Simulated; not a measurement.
# AsF6Rb2, r2SCAN: a self-consistent calculation at fixed positions

Program: an electronic-structure code (development build), plane waves with its own PAW datasets. The cell is a known structure type with other elements put in, at an estimated volume. It was generated, and needn't be a real material.

## Input

Lengths are in Å, energies in eV and positions fractional. Keys for the starting density, mixing and convergence are left out.

```yaml
crystal:
  lattice:
    - [0.0, 4.321304, 4.321304]
    - [4.321304, 0.0, 4.321304]
    - [4.321304, 4.321304, 0.0]
  atoms:
    - { symbol: As, position: [0.0, 0.0, 0.0] }
    - { symbol: F, position: [0.7603, 0.2397, 0.2397] }
    - { symbol: F, position: [0.2397, 0.7603, 0.2397] }
    - { symbol: F, position: [0.2397, 0.7603, 0.7603] }
    - { symbol: F, position: [0.7603, 0.2397, 0.7603] }
    - { symbol: F, position: [0.2397, 0.2397, 0.7603] }
    - { symbol: F, position: [0.7603, 0.7603, 0.2397] }
    - { symbol: Rb, position: [0.25, 0.25, 0.25] }
    - { symbol: Rb, position: [0.75, 0.75, 0.75] }
kpoints:
  mp_grid: { grid: [4, 4, 4], shift: [0.0, 0.0, 0.0] }
magnetization:
  spin_polarized: false
scf:
  occupations: { method: fermi_dirac }
  lower_state_search: "off"
hamiltonian:
  pseudopotentials: { kind: paw }
  xc: r2scan
basis:
  ecutwfc: 500
```

## Result

- Free energy: -16283.6235 eV per cell, -1809.2915 eV per atom (its zero depends on the PAW datasets)
- Energy extrapolated to zero smearing: -16283.5654 eV per cell
- Valence electrons: 75
- k-points at the start of the run: 8
- Spin: not polarised

Electrons near each atom are the smooth valence density's integral over a sphere (radii in Å: As 1.40, F 0.96, Rb 1.40). The spheres may overlap, only waves up to 11 Å⁻¹ are summed, and the values aren't ionic charges.

| Atom | Electrons |
|---|---|
| As 1 | 13.86 |
| F 2 | 6.64 |
| F 3 | 6.64 |
| F 4 | 6.64 |
| F 5 | 6.64 |
| F 6 | 6.64 |
| F 7 | 6.64 |
| Rb 8 | 7.46 |
| Rb 9 | 7.46 |

Long-wave Fourier components of the smooth valence density, as its integral over the cell times exp(-iG·r), in electrons:

| h k l | d, Å | Re | Im |
|---|---|---|---|
| 0 0 1 | 4.990 | 14.7 | 0.00 |
| 0 1 0 | 4.990 | 14.7 | 0.00 |
| 1 0 0 | 4.990 | 14.7 | 0.00 |
| 1 1 1 | 4.990 | 14.7 | 0.00 |
| 0 1 1 | 4.321 | 12.5 | 0.00 |
| 1 0 1 | 4.321 | 12.5 | 0.00 |
| 1 1 0 | 4.321 | 12.5 | 0.00 |
| 0 1 -1 | 3.056 | 7.50 | 0.00 |
| 1 0 -1 | 3.056 | 7.50 | 0.00 |
| 1 1 2 | 3.056 | 7.50 | 0.00 |
| 1 2 1 | 3.056 | 7.50 | 0.00 |
| 1 -1 0 | 3.056 | 7.50 | 0.00 |
| 2 1 1 | 3.056 | 7.50 | 0.00 |
| 0 1 2 | 2.606 | 8.25 | 0.00 |

This state isn't known to be the ground state.
